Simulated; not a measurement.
# RbF6Mo, a composed functional: a self-consistent calculation at fixed positions

Program: an electronic-structure code (development build), plane waves with its own PAW datasets. The cell is a known structure type with other elements put in, then strained and with its atoms displaced. It was generated, and needn't be a real material.

## Input

Lengths are in Å, energies in eV and positions fractional. Keys for the starting density, mixing and convergence are left out.

```yaml
crystal:
  lattice:
    - [4.118261, 2.286821, 2.790546]
    - [-4.023668, 2.145348, 2.771878]
    - [-0.075223, -4.402421, 2.756383]
  atoms:
    - { symbol: Rb, position: [0.017631, 0.008606, 0.991968] }
    - { symbol: F, position: [0.242341, 0.607317, 0.316426] }
    - { symbol: F, position: [0.323513, 0.212713, 0.576244] }
    - { symbol: F, position: [0.567842, 0.299214, 0.220382] }
    - { symbol: F, position: [0.782996, 0.423602, 0.694418] }
    - { symbol: F, position: [0.70519, 0.819146, 0.430166] }
    - { symbol: F, position: [0.421945, 0.693082, 0.79677] }
    - { symbol: Mo, position: [0.495546, 0.515421, 0.50911] }
kpoints:
  mp_grid: { grid: [2, 2, 2], shift: [0, 0, 0] }
magnetization:
  spin_polarized: false
scf:
  occupations: { method: fermi_dirac }
hamiltonian:
  pseudopotentials: { kind: paw }
  xc:
    exchange: hjs_pbesol
    correlation: pbesol
    exx: { coeff: 0.271, omega: 0.294 }
basis:
  ecutwfc: 420
```

## Result

The hybrid ran on the mesh above. Its free energy and density were then corrected to a 4×4×4 mesh, by adding the change that a PBEsol run showed between the two meshes.

- Free energy: -12972.2502 eV per cell, -1621.5313 eV per atom (its zero depends on the PAW datasets)
- Valence electrons: 65
- k-points at the start of the run: 8
- Spin: not polarised

Electrons near each atom are the smooth valence density's integral over a sphere (radii in Å: Rb 1.40, F 0.96, Mo 1.40). The spheres may overlap, only waves up to 11 Å⁻¹ are summed, and the values aren't ionic charges.

| Atom | Electrons |
|---|---|
| Rb 1 | 7.42 |
| F 2 | 6.81 |
| F 3 | 6.79 |
| F 4 | 6.74 |
| F 5 | 6.75 |
| F 6 | 6.74 |
| F 7 | 6.78 |
| Mo 8 | 13.98 |

Long-wave Fourier components of the smooth valence density, as its integral over the cell times exp(-iG·r), in electrons:

| h k l | d, Å | Re | Im |
|---|---|---|---|
| 1 0 0 | 5.397 | -19.1 | -0.98 |
| 0 1 0 | 5.276 | -15.0 | 1.16 |
| 0 0 1 | 5.160 | -17.6 | 1.16 |
| 1 -1 0 | 4.069 | 14.8 | 0.72 |
| 1 0 -1 | 3.937 | 16.2 | -1.31 |
| 0 1 -1 | 3.820 | 13.5 | 0.72 |
| 0 1 1 | 3.570 | 12.7 | -2.49 |
| 1 0 1 | 3.551 | 13.5 | -0.26 |
| 1 1 0 | 3.533 | 15.2 | 0.40 |
| 1 -1 -1 | 3.235 | -8.85 | -1.87 |
| 1 -1 1 | 3.156 | -8.36 | -0.24 |
| 1 1 -1 | 3.081 | -9.91 | -1.62 |
| 1 1 1 | 2.773 | 21.9 | -2.96 |
| 2 0 0 | 2.698 | -0.91 | 2.95 |

This state isn't known to be the ground state.
